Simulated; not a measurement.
# O4Zr2, r2SCANh: a self-consistent calculation at fixed positions

Program: an electronic-structure code (development build), plane waves with its own PAW datasets. The cell is strained, with displaced atoms. It was generated, and needn't be a real material.

## Input

Lengths are in Å, energies in eV and positions fractional. Keys for the starting density, mixing and convergence are left out.

```yaml
crystal:
  lattice:
    - [3.68283251, -3.81e-05, -0.00513351]
    - [-3.81e-05, 3.67397625, 0.00056111]
    - [-0.00740637, 0.00080954, 5.30958044]
  atoms:
    - { symbol: O, position: [0.00651961, 0.54524565, 0.04969861] }
    - { symbol: O, position: [0.03874887, 0.49142165, 0.5506108] }
    - { symbol: O, position: [0.50671621, 0.96600705, 0.46349948] }
    - { symbol: O, position: [0.4838522, 0.95003682, 0.94377122] }
    - { symbol: Zr, position: [0.04016887, 0.03324937, 0.00124962] }
    - { symbol: Zr, position: [0.45781405, 0.46158274, 0.49773727] }
kpoints:
  mp_grid: { grid: [4, 4, 2], shift: [0, 0, 0] }
magnetization:
  spin_polarized: false
scf:
  occupations: { method: fermi_dirac }
hamiltonian:
  pseudopotentials: { kind: paw }
  xc: r2scanh
basis:
  ecutwfc: 500
```

## Result

The hybrid ran on the mesh above. Its free energy and density were then corrected to a 5×5×4 mesh, by adding the change that an r2SCAN run showed between the two meshes.

- Free energy: -10665.0374 eV per cell, -1777.5062 eV per atom (its zero depends on the PAW datasets)
- Valence electrons: 48
- k-points at the start of the run: 20
- Spin: not polarised

Electrons near each atom are the smooth valence density's integral over a sphere (radii in Å: O 0.95, Zr 1.40). The spheres may overlap, only waves up to 11 Å⁻¹ are summed, and the values aren't ionic charges.

| Atom | Electrons |
|---|---|
| O 1 | 5.99 |
| O 2 | 6.18 |
| O 3 | 5.99 |
| O 4 | 6.02 |
| Zr 5 | 11.65 |
| Zr 6 | 12.21 |

Long-wave Fourier components of the smooth valence density, as its integral over the cell times exp(-iG·r), in electrons:

| h k l | d, Å | Re | Im |
|---|---|---|---|
| 0 0 1 | 5.310 | -0.23 | 0.46 |
| 1 0 0 | 3.683 | -0.17 | -5.41 |
| 0 1 0 | 3.674 | -0.12 | 0.65 |
| 1 0 -1 | 3.030 | 11.4 | 0.84 |
| 1 0 1 | 3.022 | 12.4 | -0.20 |
| 0 1 1 | 3.022 | 11.6 | 2.50 |
| 0 1 -1 | 3.021 | 11.3 | 1.59 |
| 0 0 2 | 2.655 | 24.6 | -0.28 |
| 1 -1 0 | 2.601 | -6.27 | 2.03 |
| 1 1 0 | 2.601 | -7.21 | -0.06 |
| 1 -1 -1 | 2.338 | 0.67 | -1.85 |
| 1 1 -1 | 2.337 | 0.03 | -3.82 |
| 1 1 1 | 2.334 | 1.09 | -4.81 |
| 1 -1 1 | 2.334 | -0.68 | -2.90 |

This state isn't known to be the ground state.
